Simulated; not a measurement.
# Zr4Re8, PBE: a self-consistent calculation at fixed positions

Program: an electronic-structure code (development build), plane waves with its own PAW datasets. The cell is a slab in vacuum. It was generated, and needn't be a real material.

## Input

Lengths are in Å, energies in eV and positions fractional. Keys for the starting density, mixing and convergence are left out.

```yaml
crystal:
  lattice:
    - [5.272305, 0.0, 0.0]
    - [0.010347, -8.624767, 0.0]
    - [0.0, 0.0, 13.737333]
  atoms:
    - { symbol: Zr, position: [0.256087, 0.076317, 0.056996] }
    - { symbol: Zr, position: [0.206, 0.557067, 0.284862] }
    - { symbol: Zr, position: [0.270929, 0.447271, 0.049082] }
    - { symbol: Zr, position: [0.266741, 0.92962, 0.271638] }
    - { symbol: Re, position: [0.784138, 0.264283, 0.069254] }
    - { symbol: Re, position: [0.032958, 0.74474, 0.127391] }
    - { symbol: Re, position: [0.002037, 0.259922, 0.234406] }
    - { symbol: Re, position: [0.736636, 0.738261, 0.282026] }
    - { symbol: Re, position: [0.502341, 0.272215, 0.216708] }
    - { symbol: Re, position: [0.521699, 0.766371, 0.104012] }
    - { symbol: Re, position: [0.734091, 0.981594, 0.162408] }
    - { symbol: Re, position: [0.732751, 0.49567, 0.176072] }
kpoints:
  mp_grid: { grid: [4, 2, 1], shift: [0.0, 0.0, 0.0] }
magnetization:
  spin_polarized: false
scf:
  occupations: { method: fermi_dirac }
  lower_state_search: "off"
hamiltonian:
  pseudopotentials: { kind: paw }
  xc: pbe
basis:
  ecutwfc: 420
```

## Result

- Free energy: -103666.4106 eV per cell, -8638.8675 eV per atom (its zero depends on the PAW datasets)
- Energy extrapolated to zero smearing: -103666.1211 eV per cell
- Valence electrons: 168
- k-points at the start of the run: 6
- Spin: not polarised

Electrons near each atom are the smooth valence density's integral over a sphere (radii in Å: Zr 1.40, Re 1.40). The spheres may overlap, only waves up to 11 Å⁻¹ are summed, and the values aren't ionic charges.

| Atom | Electrons |
|---|---|
| Zr 1 | 9.89 |
| Zr 2 | 9.99 |
| Zr 3 | 9.89 |
| Zr 4 | 9.95 |
| Re 5 | 13.80 |
| Re 6 | 13.77 |
| Re 7 | 13.69 |
| Re 8 | 13.68 |
| Re 9 | 13.91 |
| Re 10 | 13.86 |
| Re 11 | 13.89 |
| Re 12 | 14.08 |

Long-wave Fourier components of the smooth valence density, as its integral over the cell times exp(-iG·r), in electrons:

| h k l | d, Å | Re | Im |
|---|---|---|---|
| 0 0 1 | 13.737 | 68.2 | -124 |
| 0 1 0 | 8.625 | -5.13 | 1.24 |
| 0 1 1 | 7.304 | 5.62 | -3.06 |
| 0 1 -1 | 7.304 | -4.57 | -11.5 |
| 0 0 2 | 6.869 | -42.9 | -67.2 |
| 0 1 2 | 5.373 | 0.04 | -8.51 |
| 0 1 -2 | 5.373 | 6.98 | -3.96 |
| 1 0 0 | 5.272 | -1.08 | 11.4 |
| 1 0 1 | 4.922 | 10.1 | 5.20 |
| 1 0 -1 | 4.922 | -16.1 | 5.74 |
| 0 0 3 | 4.579 | -18.6 | 1.67 |
| 1 1 0 | 4.501 | -3.46 | -3.82 |
| 1 -1 0 | 4.496 | -2.39 | 1.38 |
| 0 2 0 | 4.312 | -21.3 | 8.86 |

This state isn't known to be the ground state.
